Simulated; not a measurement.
# Zn2CaP2, r2SCAN: a self-consistent calculation at fixed positions

Program: an electronic-structure code (development build), plane waves with its own PAW datasets. The cell is a known structure type with other elements put in, at an estimated volume. It was generated, and needn't be a real material.

## Input

Lengths are in Å, energies in eV and positions fractional. Keys for the starting density, mixing and convergence are left out.

```yaml
crystal:
  lattice:
    - [1.991367, 3.449149, 0.0]
    - [-1.991367, 3.449149, 0.0]
    - [0.0, 0.0, 6.547254]
  atoms:
    - { symbol: Zn, position: [0.3333, 0.3334, 0.6369] }
    - { symbol: Zn, position: [0.6667, 0.6666, 0.3631] }
    - { symbol: Ca, position: [0.0, 0.0, 0.0] }
    - { symbol: P, position: [0.3333, 0.3334, 0.2405] }
    - { symbol: P, position: [0.6667, 0.6666, 0.7595] }
kpoints:
  mp_grid: { grid: [5, 5, 3], shift: [0.0, 0.0, 0.0] }
magnetization:
  spin_polarized: false
scf:
  occupations: { method: fermi_dirac }
  lower_state_search: "off"
hamiltonian:
  pseudopotentials: { kind: paw }
  xc: r2scan
basis:
  ecutwfc: 500
```

## Result

- Free energy: -9995.2826 eV per cell, -1999.0565 eV per atom (its zero depends on the PAW datasets)
- Energy extrapolated to zero smearing: -9995.2825 eV per cell
- Valence electrons: 44
- k-points at the start of the run: 24
- Spin: not polarised

Electrons near each atom are the smooth valence density's integral over a sphere (radii in Å: Zn 1.40, Ca 1.40, P 1.39). The spheres may overlap, only waves up to 11 Å⁻¹ are summed, and the values aren't ionic charges.

| Atom | Electrons |
|---|---|
| Zn 1 | 11.34 |
| Zn 2 | 11.34 |
| Ca 3 | 8.60 |
| P 4 | 4.73 |
| P 5 | 4.73 |

Long-wave Fourier components of the smooth valence density, as its integral over the cell times exp(-iG·r), in electrons:

| h k l | d, Å | Re | Im |
|---|---|---|---|
| 0 0 1 | 6.547 | -5.23 | 0.00 |
| 1 0 0 | 3.449 | -5.19 | 0.00 |
| 1 1 0 | 3.449 | -5.19 | 0.00 |
| 0 1 0 | 3.449 | -5.20 | 0.00 |
| 0 0 2 | 3.274 | -0.97 | 0.00 |
| 1 0 1 | 3.052 | 19.0 | 0.00 |
| 1 0 -1 | 3.052 | 3.24 | 0.00 |
| 1 1 1 | 3.052 | 3.24 | 0.00 |
| 1 1 -1 | 3.052 | 19.0 | 0.00 |
| 0 1 1 | 3.052 | 19.0 | 0.00 |
| 0 1 -1 | 3.052 | 3.24 | 0.00 |
| 1 0 2 | 2.374 | -6.24 | 0.00 |
| 1 0 -2 | 2.374 | 19.2 | 0.00 |
| 1 1 2 | 2.374 | 19.2 | 0.00 |

This state isn't known to be the ground state.
